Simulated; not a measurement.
# Te8Os4, r2SCAN: a self-consistent calculation at fixed positions

Program: an electronic-structure code (development build), plane waves with its own PAW datasets. The cell is strained, with displaced atoms. It was generated, and needn't be a real material.

## Input

Lengths are in Å, energies in eV and positions fractional. Keys for the starting density, mixing and convergence are left out.

```yaml
crystal:
  lattice:
    - [6.436103, -0.011953, -0.080668]
    - [-0.011953, 6.36326, -0.005953]
    - [-0.080668, -0.005953, 6.718812]
  atoms:
    - { symbol: Te, position: [0.390708, 0.368225, 0.329401] }
    - { symbol: Te, position: [0.14002, 0.620361, 0.868195] }
    - { symbol: Te, position: [0.864864, 0.157955, 0.646156] }
    - { symbol: Te, position: [0.588534, 0.916735, 0.118002] }
    - { symbol: Te, position: [0.632069, 0.584513, 0.617648] }
    - { symbol: Te, position: [0.858247, 0.354497, 0.114126] }
    - { symbol: Te, position: [0.141444, 0.860979, 0.417433] }
    - { symbol: Te, position: [0.386034, 0.154955, 0.879285] }
    - { symbol: Os, position: [0.013113, 0.991623, 0.982198] }
    - { symbol: Os, position: [0.542335, 0.970463, 0.524289] }
    - { symbol: Os, position: [0.487865, 0.496351, 0.013582] }
    - { symbol: Os, position: [0.058234, 0.466799, 0.497601] }
kpoints:
  mp_grid: { grid: [3, 3, 3], shift: [0.5, 0.0, 0.0] }
magnetization:
  spin_polarized: false
scf:
  occupations: { method: cold, width: 0.0128 }
  lower_state_search: "off"
hamiltonian:
  pseudopotentials: { kind: paw }
  xc: r2scan
basis:
  ecutwfc: 500
```

## Result

- Free energy: -101544.9700 eV per cell, -8462.0808 eV per atom (its zero depends on the PAW datasets)
- Energy extrapolated to zero smearing: -101544.9700 eV per cell
- Valence electrons: 192
- k-points at the start of the run: 14
- Spin: not polarised

Electrons near each atom are the smooth valence density's integral over a sphere (radii in Å: Te 1.40, Os 1.40). The spheres may overlap, only waves up to 11 Å⁻¹ are summed, and the values aren't ionic charges.

| Atom | Electrons |
|---|---|
| Te 1 | 14.40 |
| Te 2 | 14.25 |
| Te 3 | 14.33 |
| Te 4 | 14.22 |
| Te 5 | 14.18 |
| Te 6 | 14.18 |
| Te 7 | 14.14 |
| Te 8 | 14.38 |
| Os 9 | 14.80 |
| Os 10 | 14.88 |
| Os 11 | 15.30 |
| Os 12 | 14.97 |

Long-wave Fourier components of the smooth valence density, as its integral over the cell times exp(-iG·r), in electrons:

| h k l | d, Å | Re | Im |
|---|---|---|---|
| 0 0 1 | 6.717 | 2.77 | 4.90 |
| 1 0 0 | 6.435 | -7.17 | -4.20 |
| 0 1 0 | 6.363 | -3.47 | -9.95 |
| 1 0 -1 | 4.705 | -1.72 | -8.54 |
| 0 1 -1 | 4.624 | 3.28 | -8.10 |
| 0 1 1 | 4.615 | 0.78 | -4.04 |
| 1 0 1 | 4.591 | -6.46 | 5.88 |
| 1 -1 0 | 4.533 | -7.30 | 6.08 |
| 1 1 0 | 4.516 | 7.31 | 5.94 |
| 1 -1 -1 | 3.786 | 13.3 | -4.09 |
| 1 1 -1 | 3.780 | 10.9 | 1.73 |
| 1 -1 1 | 3.730 | 12.7 | -6.43 |
| 1 1 1 | 3.716 | 13.3 | 5.49 |
| 0 0 2 | 3.359 | 39.8 | -4.80 |

This state isn't known to be the ground state.
